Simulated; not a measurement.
# ScP, HSE06: a self-consistent calculation at fixed positions

Program: an electronic-structure code (development build), plane waves with its own PAW datasets. The cell is a known structure type with other elements put in, at an estimated volume. It was generated, and needn't be a real material.

## Input

Lengths are in Å, energies in eV and positions fractional. Keys for the starting density, mixing and convergence are left out.

```yaml
crystal:
  lattice:
    - [0.0, 2.714738, 2.714738]
    - [2.714738, 0.0, 2.714738]
    - [2.714738, 2.714738, 0.0]
  atoms:
    - { symbol: Sc, position: [0.0, 0.0, 0.0] }
    - { symbol: P, position: [0.5, 0.5, 0.5] }
kpoints:
  mp_grid: { grid: [4, 4, 4], shift: [0, 0, 0] }
magnetization:
  spin_polarized: false
scf:
  occupations: { method: fermi_dirac }
hamiltonian:
  pseudopotentials: { kind: paw }
  xc: hse06
basis:
  ecutwfc: 420
```

## Result

The hybrid ran on the mesh above. Its free energy and density were then corrected to a 6×6×6 mesh, by adding the change that a PBE run showed between the two meshes.

- Free energy: -2895.3831 eV per cell, -1447.6915 eV per atom (its zero depends on the PAW datasets)
- Valence electrons: 16
- k-points at the start of the run: 8
- Spin: not polarised

Electrons near each atom are the smooth valence density's integral over a sphere (radii in Å: Sc 1.40, P 1.39). The spheres may overlap, only waves up to 11 Å⁻¹ are summed, and the values aren't ionic charges.

| Atom | Electrons |
|---|---|
| Sc 1 | 9.41 |
| P 2 | 4.63 |

Long-wave Fourier components of the smooth valence density, as its integral over the cell times exp(-iG·r), in electrons:

| h k l | d, Å | Re | Im |
|---|---|---|---|
| 0 0 1 | 3.135 | 4.43 | 0.00 |
| 0 1 0 | 3.135 | 4.43 | 0.00 |
| 1 0 0 | 3.135 | 4.43 | 0.00 |
| 1 1 1 | 3.135 | 4.43 | 0.00 |
| 0 1 1 | 2.715 | 7.09 | 0.00 |
| 1 0 1 | 2.715 | 7.09 | 0.00 |
| 1 1 0 | 2.715 | 7.09 | 0.00 |
| 1 2 1 | 1.920 | 3.98 | 0.00 |
| 2 1 1 | 1.920 | 3.98 | 0.00 |
| 0 1 -1 | 1.920 | 3.98 | 0.00 |
| 1 0 -1 | 1.920 | 3.98 | 0.00 |
| 1 1 2 | 1.920 | 3.98 | 0.00 |
| 1 -1 0 | 1.920 | 3.98 | 0.00 |
| 0 1 2 | 1.637 | 3.07 | 0.00 |

This state isn't known to be the ground state.
